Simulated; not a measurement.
# Ba2Pt2F8, PBE: a self-consistent calculation at fixed positions

Program: an electronic-structure code (development build), plane waves with its own PAW datasets. The cell is a known structure type with other elements put in, then strained and with its atoms displaced. It was generated, and needn't be a real material.

## Input

Lengths are in Å, energies in eV and positions fractional. Keys for the starting density, mixing and convergence are left out.

```yaml
crystal:
  lattice:
    - [4.267191, 0.033774, -0.040271]
    - [2.074754, -7.484311, -0.02797]
    - [0.056235, -0.00628, -6.009355]
  atoms:
    - { symbol: Ba, position: [0.157374, 0.710523, 0.289568] }
    - { symbol: Ba, position: [0.848597, 0.315458, 0.714281] }
    - { symbol: Pt, position: [0.401968, 0.185718, 0.272334] }
    - { symbol: Pt, position: [0.533479, 0.845455, 0.749498] }
    - { symbol: F, position: [0.326516, 0.376923, 0.428169] }
    - { symbol: F, position: [0.674982, 0.617124, 0.988007] }
    - { symbol: F, position: [0.313327, 0.33023, 0.984577] }
    - { symbol: F, position: [0.701471, 0.670523, 0.497987] }
    - { symbol: F, position: [0.500742, 0.970013, 0.120879] }
    - { symbol: F, position: [0.463168, 0.047814, 0.580138] }
    - { symbol: F, position: [0.932058, 0.149565, 0.274767] }
    - { symbol: F, position: [0.105177, 0.819881, 0.786466] }
kpoints:
  mp_grid: { grid: [5, 3, 3], shift: [0.5, 0.5, 0.5] }
magnetization:
  spin_polarized: false
scf:
  occupations: { method: fermi_dirac }
  lower_state_search: "off"
hamiltonian:
  pseudopotentials: { kind: paw }
  xc: pbe
basis:
  ecutwfc: 420
```

## Result

- Free energy: -43411.9520 eV per cell, -3617.6627 eV per atom (its zero depends on the PAW datasets)
- Energy extrapolated to zero smearing: -43411.8762 eV per cell
- Valence electrons: 112
- k-points at the start of the run: 23
- Spin: not polarised

Electrons near each atom are the smooth valence density's integral over a sphere (radii in Å: Ba 1.40, Pt 1.40, F 0.96). The spheres may overlap, only waves up to 11 Å⁻¹ are summed, and the values aren't ionic charges.

| Atom | Electrons |
|---|---|
| Ba 1 | 7.36 |
| Ba 2 | 7.32 |
| Pt 3 | 18.03 |
| Pt 4 | 17.47 |
| F 5 | 6.96 |
| F 6 | 6.68 |
| F 7 | 6.72 |
| F 8 | 6.78 |
| F 9 | 6.79 |
| F 10 | 6.84 |
| F 11 | 6.70 |
| F 12 | 6.75 |

Long-wave Fourier components of the smooth valence density, as its integral over the cell times exp(-iG·r), in electrons:

| h k l | d, Å | Re | Im |
|---|---|---|---|
| 0 1 0 | 7.500 | 14.1 | -1.23 |
| 0 0 1 | 6.008 | -5.33 | -3.14 |
| 0 1 1 | 4.695 | -25.8 | 3.85 |
| 0 1 -1 | 4.684 | 23.1 | 2.82 |
| 1 0 0 | 4.121 | -29.8 | -7.37 |
| 1 1 0 | 4.087 | -27.7 | -3.55 |
| 0 2 0 | 3.750 | -21.9 | 1.64 |
| 1 0 1 | 3.426 | -11.2 | -0.69 |
| 1 1 1 | 3.409 | 19.0 | -0.55 |
| 1 0 -1 | 3.371 | 11.9 | 0.64 |
| 1 1 -1 | 3.350 | -14.8 | -4.82 |
| 1 -1 0 | 3.271 | 1.86 | -3.59 |
| 1 2 0 | 3.220 | 7.05 | 1.10 |
| 0 2 1 | 3.185 | -25.2 | 6.93 |

This state isn't known to be the ground state.
